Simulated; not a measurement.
# Ag, r2SCANh: a self-consistent calculation at fixed positions

Program: an electronic-structure code (development build), plane waves with its own PAW datasets. The cell is a known structure type with other elements put in, at an estimated volume. It was generated, and needn't be a real material.

## Input

Lengths are in Å, energies in eV and positions fractional. Keys for the starting density, mixing and convergence are left out.

```yaml
crystal:
  lattice:
    - [1.599066, 0.923222, 2.060566]
    - [-1.599066, 0.923222, 2.060566]
    - [0.0, -1.846445, 2.060566]
  atoms:
    - { symbol: Ag, position: [0.0, 0.0, 0.0] }
kpoints:
  mp_grid: { grid: [5, 5, 5], shift: [0, 0, 0] }
magnetization:
  spin_polarized: false
scf:
  occupations: { method: fermi_dirac }
hamiltonian:
  pseudopotentials: { kind: paw }
  xc: r2scanh
basis:
  ecutwfc: 500
```

## Result

The hybrid ran on the mesh above. Its free energy and density were then corrected to a 7×7×7 mesh, by adding the change that an r2SCAN run showed between the two meshes.

- Free energy: -7603.5756 eV per cell, -7603.5756 eV per atom (its zero depends on the PAW datasets)
- Valence electrons: 19
- k-points at the start of the run: 19
- Spin: not polarised

Electrons near each atom are the smooth valence density's integral over a sphere (radii in Å: Ag 1.40). The spheres may overlap, only waves up to 11 Å⁻¹ are summed, and the values aren't ionic charges.

| Atom | Electrons |
|---|---|
| Ag 1 | 18.11 |

Long-wave Fourier components of the smooth valence density, as its integral over the cell times exp(-iG·r), in electrons:

| h k l | d, Å | Re | Im |
|---|---|---|---|
| 0 0 1 | 2.528 | 11.0 | 0.00 |
| 0 1 0 | 2.528 | 11.0 | 0.00 |
| 1 0 0 | 2.528 | 11.0 | 0.00 |
| 1 0 1 | 2.063 | 8.74 | 0.00 |
| 1 1 0 | 2.063 | 8.74 | 0.00 |
| 0 1 1 | 2.063 | 8.74 | 0.00 |
| 1 1 1 | 2.061 | 8.73 | 0.00 |
| 0 1 -1 | 1.599 | 5.80 | 0.00 |
| 1 0 -1 | 1.599 | 5.80 | 0.00 |
| 1 -1 0 | 1.599 | 5.80 | 0.00 |
| 1 1 -1 | 1.351 | 3.89 | 0.00 |
| 1 -1 1 | 1.351 | 3.89 | 0.00 |
| 1 -1 -1 | 1.351 | 3.89 | 0.00 |
| 1 1 2 | 1.350 | 3.88 | 0.00 |

This state isn't known to be the ground state.
